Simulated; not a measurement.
# Ca7Cd4As8, a composed functional: a self-consistent calculation at fixed positions

Program: an electronic-structure code (development build), plane waves with its own PAW datasets. The cell is a crystal's, with a point defect. It was generated, and needn't be a real material.

## Input

Lengths are in Å, energies in eV and positions fractional. Keys for the starting density, mixing and convergence are left out.

```yaml
crystal:
  lattice:
    - [4.408236, -0.067673, 7.373289]
    - [2.214598, -8.472951, 0.07187]
    - [4.419455, 0.059645, -7.380069]
  atoms:
    - { symbol: Ca, position: [0.438382, 0.378058, 0.876695] }
    - { symbol: Ca, position: [0.944212, 0.400417, 0.376783] }
    - { symbol: Ca, position: [0.889857, 0.598152, 0.830471] }
    - { symbol: Ca, position: [0.370015, 0.048179, 0.124441] }
    - { symbol: Ca, position: [0.848209, 0.047015, 0.610551] }
    - { symbol: Ca, position: [0.135797, 0.932405, 0.403474] }
    - { symbol: Ca, position: [0.629652, 0.931306, 0.910089] }
    - { symbol: Cd, position: [0.258594, 0.804164, 0.845823] }
    - { symbol: Cd, position: [0.753917, 0.801993, 0.370288] }
    - { symbol: Cd, position: [0.397606, 0.199262, 0.501524] }
    - { symbol: Cd, position: [0.900017, 0.204224, 0.013184] }
    - { symbol: As, position: [0.028874, 0.888343, 0.016509] }
    - { symbol: As, position: [0.540354, 0.87263, 0.527452] }
    - { symbol: As, position: [0.221117, 0.134478, 0.702964] }
    - { symbol: As, position: [0.734405, 0.113344, 0.213311] }
    - { symbol: As, position: [0.166856, 0.365723, 0.174507] }
    - { symbol: As, position: [0.657557, 0.364488, 0.656158] }
    - { symbol: As, position: [0.085146, 0.643145, 0.570606] }
    - { symbol: As, position: [0.594088, 0.651637, 0.09784] }
kpoints:
  mp_grid: { grid: [3, 2, 3], shift: [0.0, 0.0, 0.5] }
magnetization:
  spin_polarized: false
scf:
  occupations: { method: fermi_dirac }
  lower_state_search: "off"
hamiltonian:
  pseudopotentials: { kind: paw }
  xc: { exchange: rpw86, correlation: none }
basis:
  ecutwfc: 420
```

## Result

- Free energy: -84393.6767 eV per cell, -4441.7725 eV per atom (its zero depends on the PAW datasets)
- Energy extrapolated to zero smearing: -84393.5314 eV per cell
- Valence electrons: 270
- k-points at the start of the run: 10
- Spin: not polarised

Electrons near each atom are the smooth valence density's integral over a sphere (radii in Å: Ca 1.40, Cd 1.40, As 1.40). The spheres may overlap, only waves up to 11 Å⁻¹ are summed, and the values aren't ionic charges.

| Atom | Electrons |
|---|---|
| Ca 1 | 8.34 |
| Ca 2 | 8.38 |
| Ca 3 | 8.34 |
| Ca 4 | 8.42 |
| Ca 5 | 8.44 |
| Ca 6 | 8.44 |
| Ca 7 | 8.46 |
| Cd 8 | 18.75 |
| Cd 9 | 18.85 |
| Cd 10 | 18.79 |
| Cd 11 | 18.77 |
| As 12 | 13.99 |
| As 13 | 14.02 |
| As 14 | 14.08 |
| As 15 | 14.13 |
| As 16 | 13.98 |
| As 17 | 13.92 |
| As 18 | 14.09 |
| As 19 | 14.03 |

Long-wave Fourier components of the smooth valence density, as the integral over the cell of the density times exp(-iG·r), in electrons:

| h k l | d, Å | Re | Im |
|---|---|---|---|
| 0 1 0 | 8.470 | 41.1 | -3.56 |
| 0 0 1 | 7.409 | -1.74 | 4.94 |
| 1 0 -1 | 7.376 | -10.2 | 7.55 |
| 1 0 0 | 7.371 | 6.32 | 6.94 |
| 1 1 0 | 6.319 | -12.8 | 0.23 |
| 0 1 1 | 6.273 | -6.22 | -4.81 |
| 1 1 -1 | 5.611 | 40.2 | -48.2 |
| 1 -1 -1 | 5.515 | -36.8 | 40.7 |
| 0 1 -1 | 5.070 | 3.34 | 4.76 |
| 1 -1 0 | 5.023 | 0.39 | -4.26 |
| 1 1 1 | 4.273 | 44.7 | 3.72 |
| 1 0 -2 | 4.272 | 0.48 | -2.69 |
| 1 0 1 | 4.269 | 38.8 | -6.46 |
| 2 0 -1 | 4.250 | 9.66 | 6.78 |

This state isn't known to be the ground state.
